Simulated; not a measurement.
# Ca4Li2, a composed functional: a self-consistent calculation at fixed positions

Program: an electronic-structure code (development build), plane waves with its own PAW datasets. The cell is a known structure type with other elements put in, at an estimated volume, with no exact symmetry. It was generated, and needn't be a real material.

## Input

Lengths are in Å, energies in eV and positions fractional. Keys for the starting density, mixing and convergence are left out.

```yaml
crystal:
  lattice:
    - [-0.04891792, 4.48383448, 0.01431358]
    - [4.44580237, -0.04891792, 0.03919528]
    - [2.13257965, 2.19340613, -7.54705162]
  atoms:
    - { symbol: Ca, position: [0.506901, 0.995869, 0.987824] }
    - { symbol: Ca, position: [0.002145, 0.523262, 0.019298] }
    - { symbol: Ca, position: [0.342249, 0.288704, 0.367126] }
    - { symbol: Ca, position: [0.624073, 0.552575, 0.689114] }
    - { symbol: Li, position: [0.161719, 0.163436, 0.733619] }
    - { symbol: Li, position: [0.864191, 0.809882, 0.265992] }
kpoints:
  mp_grid: { grid: [4, 4, 3], shift: [0.0, 0.0, 0.0] }
magnetization:
  spin_polarized: false
scf:
  occupations: { method: fermi_dirac }
  lower_state_search: "off"
hamiltonian:
  pseudopotentials: { kind: paw }
  xc:
    exchange: { pbe: { weight: 1.0, kappa: 1.003, mu: 0.1308 } }
    correlation: { pbe: { weight: 1.0, beta: 0.0508 } }
basis:
  ecutwfc: 420
```

## Result

- Free energy: -7585.9942 eV per cell, -1264.3324 eV per atom (its zero depends on the PAW datasets)
- Energy extrapolated to zero smearing: -7585.9009 eV per cell
- Valence electrons: 46
- k-points at the start of the run: 26
- Spin: not polarised

Electrons near each atom are the smooth valence density's integral over a sphere (radii in Å: Ca 1.40, Li 1.40). The spheres may overlap, only waves up to 11 Å⁻¹ are summed, and the values aren't ionic charges.

| Atom | Electrons |
|---|---|
| Ca 1 | 8.65 |
| Ca 2 | 8.63 |
| Ca 3 | 8.42 |
| Ca 4 | 8.51 |
| Li 5 | 2.84 |
| Li 6 | 2.74 |

Long-wave Fourier components of the smooth valence density, as its integral over the cell times exp(-iG·r), in electrons:

| h k l | d, Å | Re | Im |
|---|---|---|---|
| 0 0 1 | 7.573 | 7.93 | 1.28 |
| 1 0 0 | 4.306 | -6.33 | -0.97 |
| 1 0 1 | 4.291 | -1.32 | -1.15 |
| 0 1 0 | 4.285 | -6.40 | -3.23 |
| 0 1 1 | 4.245 | 0.39 | 1.71 |
| 0 0 2 | 3.786 | 3.46 | 1.39 |
| 0 1 -1 | 3.365 | 5.63 | 6.93 |
| 1 0 -1 | 3.363 | 8.20 | 4.95 |
| 1 0 2 | 3.341 | 8.38 | -4.78 |
| 0 1 2 | 3.307 | 9.39 | 4.73 |
| 1 -1 0 | 3.192 | 2.78 | -5.37 |
| 1 1 1 | 3.122 | 1.76 | 5.50 |
| 1 -1 1 | 2.949 | -16.2 | 2.89 |
| 1 -1 -1 | 2.933 | -16.4 | 0.77 |

This state isn't known to be the ground state.
